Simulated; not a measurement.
# TmInNi4, PBE: a self-consistent calculation at fixed positions

Program: an electronic-structure code (development build), plane waves with its own PAW datasets. The cell matches entry 7222521 of the Crystallography Open Database, at 0.996 times its volume per atom.

## Input

Lengths are in Å, energies in eV and positions fractional. Keys for the starting density, mixing and convergence are left out.

```yaml
crystal:
  lattice:
    - [0.0, 3.49276, 3.49276]
    - [3.49276, 0.0, 3.49276]
    - [3.49276, 3.49276, 0.0]
  atoms:
    - { symbol: Tm, position: [0.75, 0.75, 0.75] }
    - { symbol: In, position: [0.0, 0.0, 0.0] }
    - { symbol: Ni, position: [0.37437, 0.37437, 0.37437] }
    - { symbol: Ni, position: [0.87689, 0.37437, 0.37437] }
    - { symbol: Ni, position: [0.37437, 0.37437, 0.87689] }
    - { symbol: Ni, position: [0.37437, 0.87689, 0.37437] }
kpoints:
  mp_grid: { grid: [5, 5, 5], shift: [0.0, 0.0, 0.0] }
magnetization:
  spin_polarized: false
scf:
  occupations: { method: fermi_dirac }
  lower_state_search: "off"
hamiltonian:
  pseudopotentials: { kind: paw }
  xc: pbe
basis:
  ecutwfc: 420
```

## Result

- Free energy: -41870.0886 eV per cell, -6978.3481 eV per atom (its zero depends on the PAW datasets)
- Energy extrapolated to zero smearing: -41869.8257 eV per cell
- Valence electrons: 108
- k-points at the start of the run: 10
- Spin: not polarised

Electrons near each atom are the smooth valence density's integral over a sphere (radii in Å: Tm 1.40, In 1.40, Ni 1.38). The spheres may overlap, only waves up to 11 Å⁻¹ are summed, and the values aren't ionic charges.

| Atom | Electrons |
|---|---|
| Tm 1 | 20.96 |
| In 2 | 11.45 |
| Ni 3 | 17.85 |
| Ni 4 | 17.85 |
| Ni 5 | 17.85 |
| Ni 6 | 17.85 |

Long-wave Fourier components of the smooth valence density, as its integral over the cell times exp(-iG·r), in electrons:

| h k l | d, Å | Re | Im |
|---|---|---|---|
| 0 1 0 | 4.033 | -12.0 | -3.66 |
| 1 0 0 | 4.033 | -12.0 | -3.66 |
| 1 1 1 | 4.033 | -12.0 | 3.66 |
| 0 0 1 | 4.033 | -12.0 | -3.66 |
| 1 1 0 | 3.493 | -9.02 | 0.00 |
| 0 1 1 | 3.493 | -9.02 | 0.00 |
| 1 0 1 | 3.493 | -9.02 | 0.00 |
| 1 -1 0 | 2.470 | 20.1 | 0.00 |
| 1 2 1 | 2.470 | 20.1 | 0.00 |
| 2 1 1 | 2.470 | 20.1 | 0.00 |
| 0 1 -1 | 2.470 | 20.1 | 0.00 |
| 1 0 -1 | 2.470 | 20.1 | 0.00 |
| 1 1 2 | 2.470 | 20.1 | 0.00 |
| 1 2 0 | 2.106 | 20.6 | -27.5 |

This state isn't known to be the ground state.
